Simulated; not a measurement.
# Pd8Au2Rb4, a composed functional: a self-consistent calculation at fixed positions

Program: an electronic-structure code (development build), plane waves with its own PAW datasets. The cell is a known structure type with other elements put in, at an estimated volume. It was generated, and needn't be a real material.

## Input

Lengths are in Å, energies in eV and positions fractional. Keys for the starting density, mixing and convergence are left out.

```yaml
crystal:
  lattice:
    - [0.0, 6.573903, 0.0]
    - [7.094554, -3.286952, 0.0]
    - [0.0, 0.0, -6.564769]
  atoms:
    - { symbol: Pd, position: [0.1496, 0.2992, 0.0] }
    - { symbol: Pd, position: [0.3504, 0.7008, 0.5] }
    - { symbol: Pd, position: [0.8504, 0.7008, 0.0] }
    - { symbol: Pd, position: [0.6496, 0.2992, 0.5] }
    - { symbol: Pd, position: [0.234, 0.0, 0.768] }
    - { symbol: Pd, position: [0.266, 0.0, 0.268] }
    - { symbol: Pd, position: [0.766, 0.0, 0.232] }
    - { symbol: Pd, position: [0.734, 0.0, 0.732] }
    - { symbol: Au, position: [0.0, 0.0, 0.0] }
    - { symbol: Au, position: [0.5, 0.0, 0.5] }
    - { symbol: Rb, position: [0.3584, 0.7168, 0.0] }
    - { symbol: Rb, position: [0.1416, 0.2832, 0.5] }
    - { symbol: Rb, position: [0.6416, 0.2832, 0.0] }
    - { symbol: Rb, position: [0.8584, 0.7168, 0.5] }
kpoints:
  mp_grid: { grid: [3, 3, 3], shift: [0.0, 0.0, 0.5] }
magnetization:
  spin_polarized: false
scf:
  occupations: { method: fermi_dirac }
  lower_state_search: "off"
hamiltonian:
  pseudopotentials: { kind: paw }
  xc: { exchange: r2scan, correlation: pbesol }
basis:
  ecutwfc: 500
```

## Result

- Free energy: -95425.6318 eV per cell, -6816.1166 eV per atom (its zero depends on the PAW datasets)
- Energy extrapolated to zero smearing: -95425.4890 eV per cell
- Valence electrons: 218
- k-points at the start of the run: 8
- Spin: not polarised

Electrons near each atom are the smooth valence density's integral over a sphere (radii in Å: Pd 1.40, Au 1.40, Rb 1.40). The spheres may overlap, only waves up to 11 Å⁻¹ are summed, and the values aren't ionic charges.

| Atom | Electrons |
|---|---|
| Pd 1 | 17.69 |
| Pd 2 | 17.69 |
| Pd 3 | 17.69 |
| Pd 4 | 17.69 |
| Pd 5 | 17.77 |
| Pd 6 | 17.77 |
| Pd 7 | 17.77 |
| Pd 8 | 17.77 |
| Au 9 | 19.56 |
| Au 10 | 19.56 |
| Rb 11 | 7.57 |
| Rb 12 | 7.57 |
| Rb 13 | 7.57 |
| Rb 14 | 7.57 |

Long-wave Fourier components of the smooth valence density, as its integral over the cell times exp(-iG·r), in electrons:

| h k l | d, Å | Re | Im |
|---|---|---|---|
| 0 1 0 | 7.095 | 74.5 | 0.00 |
| 1 0 1 | 4.415 | 50.0 | 0.00 |
| 1 0 -1 | 4.415 | 50.0 | 0.00 |
| 1 -1 1 | 4.415 | 50.0 | 0.00 |
| 1 -1 -1 | 4.415 | 50.0 | 0.00 |
| 0 2 0 | 3.547 | 17.5 | 0.00 |
| 1 -2 1 | 3.314 | -5.33 | 0.00 |
| 1 -2 -1 | 3.314 | -5.33 | 0.00 |
| 1 1 1 | 3.314 | -5.33 | 0.00 |
| 1 1 -1 | 3.314 | -5.33 | 0.00 |
| 2 -1 0 | 3.287 | 44.6 | 0.00 |
| 0 0 2 | 3.282 | 44.8 | 0.00 |
| 2 0 0 | 2.982 | -40.0 | 0.00 |
| 2 -2 0 | 2.982 | -40.0 | 0.00 |

This state isn't known to be the ground state.
